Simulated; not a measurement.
# Mg2Pr2, PBEsol +U: a self-consistent calculation at fixed positions

Program: an electronic-structure code (development build), plane waves with its own PAW datasets. The cell is strained, with displaced atoms. It was generated, and needn't be a real material.

## Input

Lengths are in Å, energies in eV and positions fractional. Keys for the starting density, mixing and convergence are left out.

```yaml
crystal:
  lattice:
    - [7.940218, 0.000501, 5.1e-05]
    - [0.00025, 3.970482, -0.000352]
    - [2.5e-05, -0.000352, 3.970573]
  atoms:
    - { symbol: Mg, position: [0.00553, 0.96891, 0.014108] }
    - { symbol: Mg, position: [0.505925, 0.00275, 0.004203] }
    - { symbol: Pr, position: [0.246446, 0.496897, 0.496863], spin: 2, spin_axis: [0.68274, -0.52918, 0.50382] }
    - { symbol: Pr, position: [0.754014, 0.501607, 0.482233], spin: 2, spin_axis: [0.7548, 0.65535, -0.0282] }
kpoints:
  mp_grid: { grid: [3, 5, 5], shift: [0.0, 0.0, 0.0] }
magnetization:
  noncollinear: true
  spin_orbit: false
scf:
  occupations: { method: fermi_dirac }
hamiltonian:
  pseudopotentials: { kind: paw }
  xc: pbesol
  hubbard:
    projectors: all-electron-ortho-atomic
    sites: [{ species: Pr, l: f, u_eff: 3.42 }]
basis:
  ecutwfc: 420
```

## Result

- Free energy: -17505.7801 eV per cell, -4376.4450 eV per atom (its zero depends on the PAW datasets)
- Energy extrapolated to zero smearing: -17505.7031 eV per cell
- Valence electrons: 46
- k-points at the start of the run: 75
- Spin: spinor wavefunctions
- Total spin moment of the cell: about (4.5, 0.4, 1.5) μB

Electrons near each atom are the smooth valence density's integral over a sphere (radii in Å: Mg 1.40, Pr 1.40). The spheres may overlap, only waves up to 11 Å⁻¹ are summed, and the values aren't ionic charges. The spin moments are the program's own, under a smooth weight round each atom that overlaps its neighbours', so an atom can show some of a neighbour's spin and they needn't add up to the total.

| Atom | Electrons | Spin moment (x, y, z), μB |
|---|---|---|
| Mg 1 | 8.89 | 0.01, 0.00, 0.01 |
| Mg 2 | 8.86 | 0.01, 0.00, 0.01 |
| Pr 3 | 10.35 | 1.84, 0.10, 0.64 |
| Pr 4 | 10.35 | 1.85, 0.22, 0.59 |

Eigenvalues of the Hubbard occupation matrices (spin and orbital together):

- Pr 3 4f: 0.00 0.00 0.00 0.00 0.01 0.01 0.01 0.01 0.01 0.01 0.02 0.02 1.00 1.00
- Pr 4 4f: 0.00 0.00 0.00 0.00 0.01 0.01 0.01 0.01 0.01 0.01 0.02 0.02 1.00 1.00

Long-wave Fourier components of the smooth valence density, as its integral over the cell times exp(-iG·r), in electrons:

| h k l | d, Å | Re | Im |
|---|---|---|---|
| 1 0 0 | 7.940 | 0.54 | 0.02 |
| 0 0 1 | 3.971 | 0.62 | -1.94 |
| 0 1 0 | 3.970 | 0.46 | 1.35 |
| 2 0 0 | 3.970 | 0.57 | -1.11 |
| 1 1 0 | 3.551 | -0.61 | 1.64 |
| 1 0 1 | 3.551 | 0.26 | -0.44 |
| 1 0 -1 | 3.551 | -0.96 | 0.56 |
| 1 -1 0 | 3.551 | -0.32 | -1.59 |
| 0 1 -1 | 2.808 | 23.4 | 1.38 |
| 2 1 0 | 2.808 | 23.6 | 0.25 |
| 2 0 1 | 2.808 | 23.6 | -1.15 |
| 2 0 -1 | 2.807 | 23.6 | -0.88 |
| 0 1 1 | 2.807 | 23.6 | 1.13 |
| 2 -1 0 | 2.807 | 23.4 | -2.27 |

This state isn't known to be the ground state. An open f shell has many self-consistent states, and a run often ends in a higher one.
